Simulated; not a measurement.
# Nd2O2I2, r2SCAN +U with spin-orbit coupling: a self-consistent calculation at fixed positions

Program: an electronic-structure code (development build), plane waves with its own PAW datasets. The cell is a known structure type with other elements put in, at an estimated volume. It was generated, and needn't be a real material.

## Input

Lengths are in Å, energies in eV and positions fractional. Keys for the starting density, mixing and convergence are left out.

```yaml
crystal:
  lattice:
    - [3.976532, 0.0, 0.0]
    - [0.0, 3.976532, 0.0]
    - [0.0, 0.0, 9.148116]
  atoms:
    - { symbol: Nd, position: [0.0, 0.5, 0.12], spin: 3, spin_axis: [0.0, 0.0, 1.0] }
    - { symbol: Nd, position: [0.5, 0.0, 0.88], spin: -3, spin_axis: [0.0, 0.0, 1.0] }
    - { symbol: O, position: [0.0, 0.0, 0.0] }
    - { symbol: O, position: [0.5, 0.5, 0.0] }
    - { symbol: I, position: [0.0, 0.5, 0.675] }
    - { symbol: I, position: [0.5, 0.0, 0.325] }
kpoints:
  mp_grid: { grid: [5, 5, 2], shift: [0.5, 0.5, 0.5] }
magnetization:
  noncollinear: true
  spin_orbit: true
scf:
  occupations: { method: fermi_dirac }
hamiltonian:
  pseudopotentials: { kind: paw_fr }
  xc: r2scan
  hubbard:
    projectors: all-electron-ortho-atomic
    sites: [{ species: Nd, l: f, u_eff: 5.65 }]
basis:
  ecutwfc: 500
```

## Result

- Free energy: -30839.2428 eV per cell, -5139.8738 eV per atom (its zero depends on the PAW datasets)
- Energy extrapolated to zero smearing: -30839.2428 eV per cell
- Valence electrons: 74
- k-points at the start of the run: 50 (the crystal's symmetry wasn't imposed)
- Spin: spinor wavefunctions
- Total spin moment of the cell: about (0.0, 0.0, 0.0) μB

Electrons near each atom are the smooth valence density's integral over a sphere (radii in Å: Nd 1.40, O 0.95, I 1.40). The spheres may overlap, only waves up to 11 Å⁻¹ are summed, and the values aren't ionic charges. The spin moments are the program's own, under a smooth weight round each atom that overlaps its neighbours', so an atom can show some of a neighbour's spin and they needn't add up to the total.

| Atom | Electrons | Spin moment (x, y, z), μB |
|---|---|---|
| Nd 1 | 11.60 | 0.00, 0.00, 2.81 |
| Nd 2 | 11.60 | 0.00, 0.00, -2.81 |
| O 3 | 5.83 | 0.00, 0.00, 0.00 |
| O 4 | 5.83 | 0.00, 0.00, 0.00 |
| I 5 | 15.18 | 0.00, 0.00, 0.01 |
| I 6 | 15.18 | 0.00, 0.00, -0.01 |

Eigenvalues of the Hubbard occupation matrices (spin and orbital together):

- Nd 1 4f: 0.01 0.01 0.01 0.01 0.01 0.01 0.01 0.01 0.01 0.02 0.02 1.00 1.00 1.00
- Nd 2 4f: 0.01 0.01 0.01 0.01 0.01 0.01 0.01 0.01 0.01 0.02 0.02 1.00 1.00 1.00

Long-wave Fourier components of the smooth valence density, as its integral over the cell times exp(-iG·r), in electrons:

| h k l | d, Å | Re | Im |
|---|---|---|---|
| 0 0 1 | 9.148 | 15.6 | 0.00 |
| 0 0 2 | 4.574 | -3.55 | 0.00 |
| 0 1 1 | 3.647 | 0.00 | -10.1 |
| 0 1 -1 | 3.647 | 0.00 | 10.1 |
| 1 0 1 | 3.647 | 0.00 | 10.1 |
| 1 0 -1 | 3.647 | 0.00 | -10.1 |
| 0 0 3 | 3.049 | 21.0 | 0.00 |
| 0 1 2 | 3.001 | 0.00 | 29.5 |
| 0 1 -2 | 3.001 | 0.00 | -29.5 |
| 1 0 2 | 3.001 | 0.00 | -29.5 |
| 1 0 -2 | 3.001 | 0.00 | 29.5 |
| 1 1 0 | 2.812 | -22.2 | 0.00 |
| 1 -1 0 | 2.812 | -22.2 | 0.00 |
| 1 1 1 | 2.688 | 8.55 | 0.00 |

This state isn't known to be the ground state. An open f shell has many self-consistent states, and a run often ends in a higher one.
